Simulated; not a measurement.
# Ba2Te6, revPBE: a self-consistent calculation at fixed positions

Program: an electronic-structure code (development build), plane waves with its own PAW datasets. The cell is a known structure type with other elements put in, then strained and with its atoms displaced. It was generated, and needn't be a real material.

## Input

Lengths are in Å, energies in eV and positions fractional. Keys for the starting density, mixing and convergence are left out.

```yaml
crystal:
  lattice:
    - [7.694694, 0.150005, -0.094959]
    - [0.150005, 7.817477, -0.04121]
    - [-0.055403, -0.024043, 4.469463]
  atoms:
    - { symbol: Ba, position: [0.003242, 0.99862, 0.995404] }
    - { symbol: Ba, position: [0.500619, 0.500099, 0.003326] }
    - { symbol: Te, position: [0.197279, 0.690882, 0.499672] }
    - { symbol: Te, position: [0.694915, 0.809839, 0.514286] }
    - { symbol: Te, position: [0.806406, 0.300571, 0.486717] }
    - { symbol: Te, position: [0.310123, 0.186244, 0.510872] }
    - { symbol: Te, position: [0.994463, 0.508905, 0.159019] }
    - { symbol: Te, position: [0.503057, 0.999909, 0.811219] }
kpoints:
  mp_grid: { grid: [3, 3, 4], shift: [0.0, 0.0, 0.0] }
magnetization:
  spin_polarized: false
scf:
  occupations: { method: cold, width: 0.0309 }
  lower_state_search: "off"
hamiltonian:
  pseudopotentials: { kind: paw }
  xc: revpbe
basis:
  ecutwfc: 420
```

## Result

- Free energy: -53835.4285 eV per cell, -6729.4286 eV per atom (its zero depends on the PAW datasets)
- Energy extrapolated to zero smearing: -53835.4285 eV per cell
- Valence electrons: 116
- k-points at the start of the run: 19
- Spin: not polarised

Electrons near each atom are the smooth valence density's integral over a sphere (radii in Å: Ba 1.40, Te 1.40). The spheres may overlap, only waves up to 11 Å⁻¹ are summed, and the values aren't ionic charges.

| Atom | Electrons |
|---|---|
| Ba 1 | 7.36 |
| Ba 2 | 7.35 |
| Te 3 | 14.21 |
| Te 4 | 14.30 |
| Te 5 | 14.17 |
| Te 6 | 14.32 |
| Te 7 | 14.15 |
| Te 8 | 14.40 |

Long-wave Fourier components of the smooth valence density, as its integral over the cell times exp(-iG·r), in electrons:

| h k l | d, Å | Re | Im |
|---|---|---|---|
| 0 1 0 | 7.813 | 1.23 | 0.76 |
| 1 0 0 | 7.689 | -0.53 | 0.71 |
| 1 1 0 | 5.589 | -18.9 | 0.82 |
| 1 -1 0 | 5.378 | -19.8 | -0.68 |
| 0 0 1 | 4.468 | -26.3 | 1.98 |
| 0 2 0 | 3.906 | -1.33 | -2.50 |
| 1 0 -1 | 3.905 | 1.49 | 20.9 |
| 0 1 -1 | 3.895 | -2.18 | -20.7 |
| 0 1 1 | 3.862 | -3.35 | 21.5 |
| 2 0 0 | 3.844 | -2.29 | 1.04 |
| 1 0 1 | 3.823 | 3.00 | -20.1 |
| 1 2 0 | 3.538 | -27.0 | -1.48 |
| 1 1 -1 | 3.533 | 4.26 | 3.17 |
| 2 1 0 | 3.503 | 25.2 | -0.71 |

This state isn't known to be the ground state.
